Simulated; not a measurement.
# O6Ba2YOs, PBE +U: a self-consistent calculation at fixed positions

Program: an electronic-structure code (development build), plane waves with its own PAW datasets. The cell is a known structure type with other elements put in, at an estimated volume. It was generated, and needn't be a real material.

## Input

Lengths are in Å, energies in eV and positions fractional. Keys for the starting density, mixing and convergence are left out.

```yaml
crystal:
  lattice:
    - [0.0, 4.13270921, 4.13270921]
    - [4.13270921, 0.0, 4.13270921]
    - [4.13270921, 4.13270921, 0.0]
  atoms:
    - { symbol: O, position: [0.7343, 0.2657, 0.2657], spin: 0.0 }
    - { symbol: O, position: [0.2657, 0.7343, 0.2657], spin: 0.0 }
    - { symbol: O, position: [0.2657, 0.7343, 0.7343], spin: 0.0 }
    - { symbol: O, position: [0.7343, 0.2657, 0.7343], spin: 0.0 }
    - { symbol: O, position: [0.2657, 0.2657, 0.7343], spin: 0.0 }
    - { symbol: O, position: [0.7343, 0.7343, 0.2657], spin: 0.0 }
    - { symbol: Ba, position: [0.25, 0.25, 0.25], spin: 0.0 }
    - { symbol: Ba, position: [0.75, 0.75, 0.75], spin: 0.0 }
    - { symbol: "Y", position: [0.0, 0.0, 0.0], spin: 0.0 }
    - { symbol: Os, position: [0.5, 0.5, 0.5], spin: 2.0 }
kpoints:
  mp_grid: { grid: [4, 4, 4], shift: [0.0, 0.0, 0.0] }
magnetization:
  spin_polarized: true
scf:
  occupations: { method: fermi_dirac }
hamiltonian:
  pseudopotentials: { kind: paw }
  xc: pbe
  hubbard:
    projectors: all-electron-ortho-atomic
    sites: [{ species: Os, l: d, u_eff: 1.53 }]
    double_counting: amf
total_charge: 1
basis:
  ecutwfc: 420
```

## Result

- Free energy: -30559.0626 eV per cell, -3055.9063 eV per atom (its zero depends on the PAW datasets)
- Energy extrapolated to zero smearing: -30558.9960 eV per cell
- Valence electrons: 82
- k-points at the start of the run: 8
- Spin: collinear
- Total spin moment of the cell: about 1.7 μB

Electrons near each atom are the smooth valence density's integral over a sphere (radii in Å: O 0.95, Ba 1.40, Y 1.40, Os 1.40). The spheres may overlap, only waves up to 11 Å⁻¹ are summed, and the values aren't ionic charges. The spin moments are the program's own, from other spheres that don't overlap.

| Atom | Electrons | Spin moment, μB |
|---|---|---|
| O 1 | 5.70 | 0.07 |
| O 2 | 5.70 | 0.07 |
| O 3 | 5.70 | 0.07 |
| O 4 | 5.70 | 0.07 |
| O 5 | 5.70 | 0.07 |
| O 6 | 5.70 | 0.07 |
| Ba 7 | 7.34 | 0.01 |
| Ba 8 | 7.34 | 0.01 |
| Y 9 | 9.23 | 0.01 |
| Os 10 | 15.60 | 0.73 |

Eigenvalues of the Hubbard occupation matrices (spin up; spin down):

- Os 10 5d: 0.46 0.46 0.81 0.81 0.81; 0.46 0.46 0.46 0.46 0.46

Long-wave Fourier components of the smooth valence density, as its integral over the cell times exp(-iG·r), in electrons:

| h k l | d, Å | Re | Im |
|---|---|---|---|
| 0 0 1 | 4.772 | -7.61 | 0.00 |
| 0 1 0 | 4.772 | -7.61 | 0.00 |
| 1 0 0 | 4.772 | -7.61 | 0.00 |
| 1 1 1 | 4.772 | -7.61 | 0.00 |
| 0 1 1 | 4.133 | 18.2 | 0.00 |
| 1 0 1 | 4.133 | 18.2 | 0.00 |
| 1 1 0 | 4.133 | 18.2 | 0.00 |
| 0 1 -1 | 2.922 | 11.7 | 0.00 |
| 1 0 -1 | 2.922 | 11.7 | 0.00 |
| 1 1 2 | 2.922 | 11.7 | 0.00 |
| 1 -1 0 | 2.922 | 11.7 | 0.00 |
| 1 2 1 | 2.922 | 11.7 | 0.00 |
| 2 1 1 | 2.922 | 11.7 | 0.00 |
| 0 1 2 | 2.492 | -2.19 | 0.00 |

This state isn't known to be the ground state.
